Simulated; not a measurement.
# Zn8Se4N4, a composed functional: a self-consistent calculation at fixed positions

Program: an electronic-structure code (development build), plane waves with its own PAW datasets. The cell is a known structure type with other elements put in, at an estimated volume. It was generated, and needn't be a real material.

## Input

Lengths are in Å, energies in eV and positions fractional. Keys for the starting density, mixing and convergence are left out.

```yaml
crystal:
  lattice:
    - [6.090745, 0.0, 0.0]
    - [0.0, 7.338271, 0.0]
    - [0.0, 0.0, 5.89523]
  atoms:
    - { symbol: Zn, position: [0.37743, 0.32463, 0.67579] }
    - { symbol: Zn, position: [0.62257, 0.67537, 0.17579] }
    - { symbol: Zn, position: [0.12257, 0.82463, 0.17579] }
    - { symbol: Zn, position: [0.87743, 0.17537, 0.67579] }
    - { symbol: Zn, position: [0.02889, 0.44746, 0.32418] }
    - { symbol: Zn, position: [0.97111, 0.55254, 0.82418] }
    - { symbol: Zn, position: [0.47111, 0.94746, 0.82418] }
    - { symbol: Zn, position: [0.52889, 0.05254, 0.32418] }
    - { symbol: Se, position: [0.5814, 0.6222, 0.6244] }
    - { symbol: Se, position: [0.4186, 0.3778, 0.1244] }
    - { symbol: Se, position: [0.9186, 0.1222, 0.1244] }
    - { symbol: Se, position: [0.0814, 0.8778, 0.6244] }
    - { symbol: "N", position: [0.0762, 0.3734, 0.6245] }
    - { symbol: "N", position: [0.9238, 0.6266, 0.1245] }
    - { symbol: "N", position: [0.4238, 0.8734, 0.1245] }
    - { symbol: "N", position: [0.5762, 0.1266, 0.6245] }
kpoints:
  mp_grid: { grid: [3, 3, 3], shift: [0.0, 0.0, 0.0] }
magnetization:
  spin_polarized: false
scf:
  occupations: { method: tetrahedron }
  lower_state_search: "off"
hamiltonian:
  pseudopotentials: { kind: paw }
  xc: { exchange: r2scan, correlation: pbe }
basis:
  ecutwfc: 500
```

## Result

- Free energy: -50052.5208 eV per cell, -3128.2826 eV per atom (its zero depends on the PAW datasets)
- Valence electrons: 180
- k-points at the start of the run: 8
- Spin: not polarised

Electrons near each atom are the smooth valence density's integral over a sphere (radii in Å: Zn 1.40, Se 1.40, N 1.02). The spheres may overlap, only waves up to 11 Å⁻¹ are summed, and the values aren't ionic charges.

| Atom | Electrons |
|---|---|
| Zn 1 | 11.77 |
| Zn 2 | 11.77 |
| Zn 3 | 11.77 |
| Zn 4 | 11.77 |
| Zn 5 | 11.80 |
| Zn 6 | 11.80 |
| Zn 7 | 11.80 |
| Zn 8 | 11.80 |
| Se 9 | 14.97 |
| Se 10 | 14.97 |
| Se 11 | 14.97 |
| Se 12 | 14.97 |
| N 13 | 5.02 |
| N 14 | 5.02 |
| N 15 | 5.02 |
| N 16 | 5.02 |

Long-wave Fourier components of the smooth valence density, as its integral over the cell times exp(-iG·r), in electrons:

| h k l | d, Å | Re | Im |
|---|---|---|---|
| 1 1 0 | 4.687 | -1.49 | 0.00 |
| 1 -1 0 | 4.687 | -1.49 | 0.00 |
| 0 1 1 | 4.596 | 2.92 | 4.32 |
| 0 1 -1 | 4.596 | -2.92 | 4.32 |
| 0 2 0 | 3.669 | 8.70 | 0.00 |
| 1 1 1 | 3.669 | 3.74 | 0.50 |
| 1 1 -1 | 3.669 | -3.74 | 0.50 |
| 1 -1 1 | 3.669 | 3.74 | 0.50 |
| 1 -1 -1 | 3.669 | -3.74 | 0.50 |
| 1 2 0 | 3.143 | 51.8 | 0.00 |
| 1 -2 0 | 3.143 | -51.8 | 0.00 |
| 2 0 0 | 3.045 | 63.8 | 0.00 |
| 0 0 2 | 2.948 | -39.3 | -56.8 |
| 2 1 0 | 2.813 | 42.1 | 0.00 |

This state isn't known to be the ground state.
